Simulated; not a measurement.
# Hg4FeS7, r2SCAN: a self-consistent calculation at fixed positions

Program: an electronic-structure code (development build), plane waves with its own PAW datasets. The cell is a known structure type with other elements put in, then strained and with its atoms displaced. It was generated, and needn't be a real material.

## Input

Lengths are in Å, energies in eV and positions fractional. Keys for the starting density, mixing and convergence are left out.

```yaml
crystal:
  lattice:
    - [0.087325, 3.847246, -0.037434]
    - [6.30997, -1.783195, -0.20816]
    - [3.330441, 0.172639, -11.294307]
  atoms:
    - { symbol: Hg, position: [0.105273, 0.273925, 0.062939] }
    - { symbol: Hg, position: [0.868518, 0.755522, 0.934889] }
    - { symbol: Hg, position: [0.289662, 0.660633, 0.341002] }
    - { symbol: Hg, position: [0.672561, 0.356424, 0.656651] }
    - { symbol: Fe, position: [0.880582, 0.951099, 0.511288] }
    - { symbol: S, position: [0.951584, 0.918517, 0.317865] }
    - { symbol: S, position: [0.017283, 0.059942, 0.714021] }
    - { symbol: S, position: [0.242708, 0.513537, 0.862696] }
    - { symbol: S, position: [0.715672, 0.457486, 0.140158] }
    - { symbol: S, position: [0.396641, 0.717483, 0.533416] }
    - { symbol: S, position: [0.588689, 0.288298, 0.443576] }
    - { symbol: S, position: [0.481805, 0.995504, 0.036668] }
kpoints:
  mp_grid: { grid: [5, 3, 2], shift: [0.0, 0.0, 0.0] }
magnetization:
  spin_polarized: false
scf:
  occupations: { method: fermi_dirac }
  lower_state_search: "off"
hamiltonian:
  pseudopotentials: { kind: paw }
  xc: r2scan
basis:
  ecutwfc: 500
```

## Result

- Free energy: -66133.4623 eV per cell, -5511.1219 eV per atom (its zero depends on the PAW datasets)
- Energy extrapolated to zero smearing: -66133.2932 eV per cell
- Valence electrons: 138
- k-points at the start of the run: 16
- Spin: not polarised

Electrons near each atom are the smooth valence density's integral over a sphere (radii in Å: Hg 1.40, Fe 1.40, S 1.32). The spheres may overlap, only waves up to 11 Å⁻¹ are summed, and the values aren't ionic charges.

| Atom | Electrons |
|---|---|
| Hg 1 | 18.66 |
| Hg 2 | 18.47 |
| Hg 3 | 18.63 |
| Hg 4 | 18.45 |
| Fe 5 | 15.56 |
| S 6 | 5.31 |
| S 7 | 5.15 |
| S 8 | 5.20 |
| S 9 | 5.19 |
| S 10 | 5.43 |
| S 11 | 5.08 |
| S 12 | 5.07 |

Long-wave Fourier components of the smooth valence density, as its integral over the cell times exp(-iG·r), in electrons:

| h k l | d, Å | Re | Im |
|---|---|---|---|
| 0 0 1 | 11.167 | -2.76 | -0.57 |
| 0 1 1 | 6.184 | 3.30 | -5.33 |
| 0 1 0 | 6.027 | -6.38 | 5.47 |
| 0 0 2 | 5.583 | 27.2 | -1.24 |
| 0 1 2 | 4.950 | -29.9 | 4.50 |
| 0 1 -1 | 4.717 | -15.6 | -6.01 |
| 0 1 3 | 3.739 | -45.0 | -2.28 |
| 0 0 3 | 3.722 | 24.1 | -1.27 |
| 1 0 0 | 3.703 | 17.0 | 9.13 |
| 1 0 1 | 3.640 | -7.53 | -7.28 |
| 1 -1 0 | 3.623 | 13.4 | 5.47 |
| 0 1 -2 | 3.571 | 55.3 | 3.27 |
| 1 -1 -1 | 3.529 | -8.90 | -7.43 |
| 1 0 -1 | 3.401 | 36.9 | -6.49 |

This state isn't known to be the ground state.
